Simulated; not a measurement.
# Ge4Yb2Mn4, r2SCAN: a self-consistent calculation at fixed positions

Program: an electronic-structure code (development build), plane waves with its own PAW datasets. The cell is a known structure type with other elements put in, at an estimated volume. It was generated, and needn't be a real material.

## Input

Lengths are in Å, energies in eV and positions fractional. Keys for the starting density, mixing and convergence are left out.

```yaml
crystal:
  lattice:
    - [0.0, 8.1317758, 0.0]
    - [4.0658879, 0.0, 0.0]
    - [2.03294395, 2.03294395, -5.03731611]
  atoms:
    - { symbol: Ge, position: [0.1875, 0.375, 0.25] }
    - { symbol: Ge, position: [0.6875, 0.375, 0.25] }
    - { symbol: Ge, position: [0.3125, 0.625, 0.75] }
    - { symbol: Ge, position: [0.8125, 0.625, 0.75] }
    - { symbol: Yb, position: [0.0, 0.0, 0.0] }
    - { symbol: Yb, position: [0.5, 0.0, 0.0] }
    - { symbol: Mn, position: [0.375, 0.25, 0.5] }
    - { symbol: Mn, position: [0.875, 0.25, 0.5] }
    - { symbol: Mn, position: [0.125, 0.75, 0.5] }
    - { symbol: Mn, position: [0.625, 0.75, 0.5] }
kpoints:
  mp_grid: { grid: [3, 5, 4], shift: [0.0, 0.5, 0.5] }
magnetization:
  spin_polarized: true
scf:
  occupations: { method: fermi_dirac }
hamiltonian:
  pseudopotentials: { kind: paw }
  xc: r2scan
basis:
  ecutwfc: 500
```

## Result

- Free energy: -60444.2134 eV per cell, -6044.4213 eV per atom (its zero depends on the PAW datasets)
- Energy extrapolated to zero smearing: -60444.0756 eV per cell
- Valence electrons: 164
- k-points at the start of the run: 30 (the crystal's symmetry wasn't imposed)
- Spin: collinear
- Total spin moment of the cell: about 0.0 μB

Electrons near each atom are the smooth valence density's integral over a sphere (radii in Å: Ge 1.40, Yb 1.40, Mn 1.40). The spheres may overlap, only waves up to 11 Å⁻¹ are summed, and the values aren't ionic charges. The spin moments are the program's own, from other spheres that don't overlap.

| Atom | Electrons | Spin moment, μB |
|---|---|---|
| Ge 1 | 13.54 | 0.00 |
| Ge 2 | 13.54 | 0.00 |
| Ge 3 | 13.54 | 0.00 |
| Ge 4 | 13.54 | 0.00 |
| Yb 5 | 22.12 | 0.00 |
| Yb 6 | 22.12 | 0.00 |
| Mn 7 | 14.71 | 3.17 |
| Mn 8 | 14.71 | 3.17 |
| Mn 9 | 14.71 | -3.17 |
| Mn 10 | 14.71 | -3.17 |

Long-wave Fourier components of the smooth valence density, as its integral over the cell times exp(-iG·r), in electrons:

| h k l | d, Å | Re | Im |
|---|---|---|---|
| 0 0 1 | 5.037 | -11.0 | 0.00 |
| 0 1 0 | 3.770 | 6.09 | 0.00 |
| 0 1 1 | 3.770 | 6.09 | 0.00 |
| 2 0 0 | 3.770 | 6.09 | 0.00 |
| 2 0 1 | 3.770 | 6.09 | 0.00 |
| 2 1 1 | 2.875 | 29.4 | 0.00 |
| 2 -1 0 | 2.875 | 29.4 | 0.00 |
| 0 1 2 | 2.589 | 55.1 | 0.00 |
| 0 1 -1 | 2.589 | 55.1 | 0.00 |
| 2 0 2 | 2.589 | 55.1 | 0.00 |
| 2 0 -1 | 2.589 | 55.1 | 0.00 |
| 0 0 2 | 2.519 | 30.9 | 0.00 |
| 2 1 0 | 2.497 | 65.6 | 0.00 |
| 2 1 2 | 2.497 | 65.6 | 0.00 |

This state isn't known to be the ground state.
